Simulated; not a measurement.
# H4Au8S2, r2SCAN: a self-consistent calculation at fixed positions

Program: an electronic-structure code (development build), plane waves with its own PAW datasets. The cell is a known structure type with other elements put in, at an estimated volume. It was generated, and needn't be a real material.

## Input

Lengths are in Å, energies in eV and positions fractional. Keys for the starting density, mixing and convergence are left out.

```yaml
crystal:
  lattice:
    - [4.842849, 2.839419, 0.0]
    - [4.842849, -2.839419, 0.0]
    - [-1.143725, -2.839419, -9.595976]
  atoms:
    - { symbol: H, position: [0.832, 0.514, 0.626] }
    - { symbol: H, position: [0.36, 0.794, 0.874] }
    - { symbol: H, position: [0.168, 0.486, 0.374] }
    - { symbol: H, position: [0.64, 0.206, 0.126] }
    - { symbol: Au, position: [0.753, 0.257, 0.674] }
    - { symbol: Au, position: [0.569, 0.921, 0.826] }
    - { symbol: Au, position: [0.247, 0.743, 0.326] }
    - { symbol: Au, position: [0.431, 0.079, 0.174] }
    - { symbol: Au, position: [0.882, 0.697, 0.625] }
    - { symbol: Au, position: [0.178, 0.743, 0.875] }
    - { symbol: Au, position: [0.118, 0.303, 0.375] }
    - { symbol: Au, position: [0.822, 0.257, 0.125] }
    - { symbol: S, position: [0.778, 0.972, 0.75] }
    - { symbol: S, position: [0.222, 0.028, 0.25] }
kpoints:
  mp_grid: { grid: [4, 4, 2], shift: [0.5, 0.0, 0.5] }
magnetization:
  spin_polarized: false
scf:
  occupations: { method: fermi_dirac, width: 0.0261 }
  lower_state_search: "off"
hamiltonian:
  pseudopotentials: { kind: paw }
  xc: r2scan
basis:
  ecutwfc: 500
```

## Result

- Free energy: -107132.0214 eV per cell, -7652.2872 eV per atom (its zero depends on the PAW datasets)
- Energy extrapolated to zero smearing: -107132.0186 eV per cell
- Valence electrons: 168
- k-points at the start of the run: 16
- Spin: not polarised

Electrons near each atom are the smooth valence density's integral over a sphere (radii in Å: H 0.66, Au 1.40, S 1.32). The spheres may overlap, only waves up to 11 Å⁻¹ are summed, and the values aren't ionic charges.

| Atom | Electrons |
|---|---|
| H 1 | 1.43 |
| H 2 | 1.44 |
| H 3 | 1.43 |
| H 4 | 1.44 |
| Au 5 | 18.87 |
| Au 6 | 18.88 |
| Au 7 | 18.87 |
| Au 8 | 18.88 |
| Au 9 | 18.73 |
| Au 10 | 18.73 |
| Au 11 | 18.73 |
| Au 12 | 18.73 |
| S 13 | 11.39 |
| S 14 | 11.39 |

Long-wave Fourier components of the smooth valence density, as its integral over the cell times exp(-iG·r), in electrons:

| h k l | d, Å | Re | Im |
|---|---|---|---|
| 0 1 0 | 4.808 | 21.6 | 0.00 |
| 1 0 -1 | 4.808 | 21.6 | 0.00 |
| 0 0 2 | 4.798 | -44.5 | 0.00 |
| 0 1 1 | 4.672 | -9.93 | 0.00 |
| 1 0 0 | 4.672 | 9.93 | 0.00 |
| 1 1 -1 | 4.519 | 34.7 | 0.00 |
| 1 1 1 | 4.109 | -11.2 | 0.00 |
| 0 1 -1 | 4.003 | 47.5 | 0.00 |
| 1 0 -2 | 4.003 | -47.5 | 0.00 |
| 0 1 2 | 3.777 | -56.3 | 0.00 |
| 1 0 1 | 3.777 | -56.3 | 0.00 |
| 0 1 -2 | 3.112 | 14.3 | 0.00 |
| 1 0 -3 | 3.112 | 14.3 | 0.00 |
| 0 1 3 | 2.935 | -59.8 | 0.00 |

This state isn't known to be the ground state.
